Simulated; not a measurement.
# CaF6Pd, r2SCAN +U: a self-consistent calculation at fixed positions

Program: an electronic-structure code (development build), plane waves with its own PAW datasets. The cell is strained, with displaced atoms. It was generated, and needn't be a real material.

## Input

Lengths are in Å, energies in eV and positions fractional. Keys for the starting density, mixing and convergence are left out.

```yaml
crystal:
  lattice:
    - [2.616364, 4.694738, 0.01295]
    - [-2.705676, 4.746302, -0.168303]
    - [-2.50606, 1.515238, 4.759413]
  atoms:
    - { symbol: Ca, position: [0.539912, 0.991356, 0.481192] }
    - { symbol: F, position: [0.274701, 0.810351, 0.771241] }
    - { symbol: F, position: [0.893142, 0.447817, 0.7958] }
    - { symbol: F, position: [0.680928, 0.065824, 0.870753] }
    - { symbol: F, position: [0.735998, 0.131237, 0.211479] }
    - { symbol: F, position: [0.101934, 0.498424, 0.245726] }
    - { symbol: F, position: [0.389674, 0.897674, 0.195471] }
    - { symbol: Pd, position: [0.987422, 0.974788, 0.023351] }
kpoints:
  mp_grid: { grid: [4, 5, 4], shift: [0.0, 0.5, 0.5] }
magnetization:
  spin_polarized: true
scf:
  occupations: { method: fermi_dirac }
hamiltonian:
  pseudopotentials: { kind: paw }
  xc: r2scan
  hubbard:
    projectors: all-electron-ortho-atomic
    sites:
      - { species: Pd, l: d, u_eff: 2.68 }
      - { species: F, l: p, u_eff: 0.0 }
    v: [{ species: [Pd, F], l: [d, p], v: 0.58, r_cut: 1.909 }]
basis:
  ecutwfc: 500
```

## Result

- Free energy: -13663.3471 eV per cell, -1707.9184 eV per atom (its zero depends on the PAW datasets)
- Energy extrapolated to zero smearing: -13663.3469 eV per cell
- Valence electrons: 70
- k-points at the start of the run: 40
- Spin: collinear, with every site's spin moment under 0.01 μB

Electrons near each atom are the smooth valence density's integral over a sphere (radii in Å: Ca 1.40, F 0.96, Pd 1.40). The spheres may overlap, only waves up to 11 Å⁻¹ are summed, and the values aren't ionic charges.

| Atom | Electrons |
|---|---|
| Ca 1 | 8.73 |
| F 2 | 6.64 |
| F 3 | 6.64 |
| F 4 | 7.02 |
| F 5 | 6.86 |
| F 6 | 6.65 |
| F 7 | 6.71 |
| Pd 8 | 18.57 |

Long-wave Fourier components of the smooth valence density, as its integral over the cell times exp(-iG·r), in electrons:

| h k l | d, Å | Re | Im |
|---|---|---|---|
| 0 0 1 | 4.865 | 18.0 | -4.58 |
| 1 1 0 | 4.533 | 6.18 | 4.54 |
| 1 0 0 | 4.438 | 7.99 | 4.59 |
| 0 1 1 | 4.347 | 9.01 | -4.31 |
| 0 1 0 | 4.073 | 25.1 | 3.01 |
| 1 1 1 | 3.904 | 25.8 | 6.47 |
| 1 0 -1 | 3.815 | 19.9 | 2.71 |
| 1 1 -1 | 2.933 | 10.2 | -0.02 |
| 1 0 1 | 2.920 | 11.8 | 3.83 |
| 0 1 2 | 2.773 | 18.3 | -3.54 |
| 1 2 1 | 2.727 | 0.80 | 1.42 |
| 2 1 0 | 2.686 | -0.74 | 2.34 |
| 1 -1 -1 | 2.656 | 1.30 | 0.50 |
| 0 1 -1 | 2.564 | 10.9 | 3.69 |

This state isn't known to be the ground state.
